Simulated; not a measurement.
# YbTe2Na2, PBE: a self-consistent calculation at fixed positions

Program: an electronic-structure code (development build), plane waves with its own PAW datasets. The cell is disordered. It was generated, and needn't be a real material.

## Input

Lengths are in Å, energies in eV and positions fractional. Keys for the starting density, mixing and convergence are left out.

```yaml
crystal:
  lattice:
    - [5.165596, -0.098305, 0.662442]
    - [-0.164941, 6.045811, -0.647533]
    - [-0.095714, 0.85259, 5.681107]
  atoms:
    - { symbol: Yb, position: [0.898819, 0.388718, 0.501187] }
    - { symbol: Te, position: [0.638196, 0.867563, 0.613057] }
    - { symbol: Te, position: [0.732857, 0.130421, 0.031916] }
    - { symbol: Na, position: [0.184869, 0.913421, 0.282387] }
    - { symbol: Na, position: [0.309915, 0.479596, 0.944085] }
kpoints:
  mp_grid: { grid: [4, 3, 3], shift: [0.0, 0.5, 0.5] }
magnetization:
  spin_polarized: false
scf:
  occupations: { method: fermi_dirac }
  lower_state_search: "off"
hamiltonian:
  pseudopotentials: { kind: paw }
  xc: pbe
basis:
  ecutwfc: 420
```

## Result

- Free energy: -30730.0978 eV per cell, -6146.0196 eV per atom (its zero depends on the PAW datasets)
- Energy extrapolated to zero smearing: -30730.0494 eV per cell
- Valence electrons: 74
- k-points at the start of the run: 19
- Spin: not polarised

Electrons near each atom are the smooth valence density's integral over a sphere (radii in Å: Yb 1.40, Te 1.40, Na 1.40). The spheres may overlap, only waves up to 11 Å⁻¹ are summed, and the values aren't ionic charges.

| Atom | Electrons |
|---|---|
| Yb 1 | 21.95 |
| Te 2 | 14.09 |
| Te 3 | 14.09 |
| Na 4 | 8.24 |
| Na 5 | 8.21 |

Long-wave Fourier components of the smooth valence density, as its integral over the cell times exp(-iG·r), in electrons:

| h k l | d, Å | Re | Im |
|---|---|---|---|
| 0 1 0 | 6.065 | 1.39 | -10.4 |
| 0 0 1 | 5.706 | -12.1 | 1.21 |
| 1 0 0 | 5.169 | 6.78 | 21.0 |
| 0 1 1 | 4.262 | 4.98 | -10.0 |
| 1 -1 0 | 4.065 | -24.2 | 19.0 |
| 1 0 1 | 4.058 | -21.7 | -20.0 |
| 0 1 -1 | 4.057 | 11.5 | 0.68 |
| 1 1 0 | 3.815 | -0.49 | -6.42 |
| 1 0 -1 | 3.638 | -5.93 | -3.41 |
| 1 -1 1 | 3.396 | -2.44 | 8.70 |
| 1 1 1 | 3.349 | 14.2 | 18.4 |
| 1 -1 -1 | 3.231 | 25.6 | -0.09 |
| 0 2 0 | 3.032 | 10.8 | 23.9 |
| 1 1 -1 | 3.019 | 22.0 | 41.6 |

This state isn't known to be the ground state.
